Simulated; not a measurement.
# Ba5Zn2As4O2, a composed functional: a self-consistent calculation at fixed positions

Program: an electronic-structure code (development build), plane waves with its own PAW datasets. The cell is a known structure type with other elements put in, at an estimated volume. It was generated, and needn't be a real material.

## Input

Lengths are in Å, energies in eV and positions fractional. Keys for the starting density, mixing and convergence are left out.

```yaml
crystal:
  lattice:
    - [0.0, 4.697241, 0.0]
    - [8.219862, -2.34862, 0.0]
    - [-0.328985, 2.34862, -8.593895]
  atoms:
    - { symbol: Ba, position: [0.02659, 0.3501, 0.29692] }
    - { symbol: Ba, position: [0.97341, 0.6499, 0.70308] }
    - { symbol: Ba, position: [0.2997, 0.94944, 0.35004] }
    - { symbol: Ba, position: [0.7003, 0.05056, 0.64996] }
    - { symbol: Ba, position: [0.0, 0.0, 0.0] }
    - { symbol: Zn, position: [0.26114, 0.39981, 0.87753] }
    - { symbol: Zn, position: [0.73886, 0.60019, 0.12247] }
    - { symbol: As, position: [0.36548, 0.72058, 0.98962] }
    - { symbol: As, position: [0.63452, 0.27942, 0.01038] }
    - { symbol: As, position: [0.39272, 0.35212, 0.56668] }
    - { symbol: As, position: [0.60728, 0.64788, 0.43332] }
    - { symbol: O, position: [0.1297, 0.9462, 0.6868] }
    - { symbol: O, position: [0.8703, 0.0538, 0.3132] }
kpoints:
  mp_grid: { grid: [4, 3, 2], shift: [0.0, 0.5, 0.5] }
magnetization:
  spin_polarized: false
scf:
  occupations: { method: gaussian, width: 0.1926 }
  lower_state_search: "off"
hamiltonian:
  pseudopotentials: { kind: paw }
  xc: { exchange: r2scan, correlation: pbe }
basis:
  ecutwfc: 500
```

## Result

- Free energy: -57078.1226 eV per cell, -4390.6248 eV per atom (its zero depends on the PAW datasets)
- Energy extrapolated to zero smearing: -57078.1220 eV per cell
- Valence electrons: 146
- k-points at the start of the run: 12
- Spin: not polarised

Electrons near each atom are the smooth valence density's integral over a sphere (radii in Å: Ba 1.40, Zn 1.40, As 1.40, O 0.95). The spheres may overlap, only waves up to 11 Å⁻¹ are summed, and the values aren't ionic charges.

| Atom | Electrons |
|---|---|
| Ba 1 | 7.41 |
| Ba 2 | 7.41 |
| Ba 3 | 7.42 |
| Ba 4 | 7.42 |
| Ba 5 | 7.42 |
| Zn 6 | 10.98 |
| Zn 7 | 10.98 |
| As 8 | 14.05 |
| As 9 | 14.05 |
| As 10 | 14.01 |
| As 11 | 14.01 |
| O 12 | 5.69 |
| O 13 | 5.69 |

Long-wave Fourier components of the smooth valence density, as its integral over the cell times exp(-iG·r), in electrons:

| h k l | d, Å | Re | Im |
|---|---|---|---|
| 0 0 1 | 8.594 | 7.64 | 0.00 |
| 0 1 0 | 8.214 | -14.9 | 0.00 |
| 0 1 -1 | 6.055 | -10.0 | 0.00 |
| 0 1 1 | 5.828 | -0.48 | 0.00 |
| 1 0 0 | 4.379 | -16.0 | 0.00 |
| 1 -1 1 | 4.379 | -16.0 | 0.00 |
| 1 0 1 | 4.357 | 19.6 | 0.00 |
| 1 -1 0 | 4.357 | 19.6 | 0.00 |
| 0 0 2 | 4.297 | 26.4 | 0.00 |
| 0 2 0 | 4.107 | -4.39 | 0.00 |
| 0 1 -2 | 3.869 | -12.2 | 0.00 |
| 0 2 -1 | 3.762 | 0.22 | 0.00 |
| 0 1 2 | 3.749 | -15.8 | 0.00 |
| 0 2 1 | 3.652 | -26.9 | 0.00 |

This state isn't known to be the ground state.
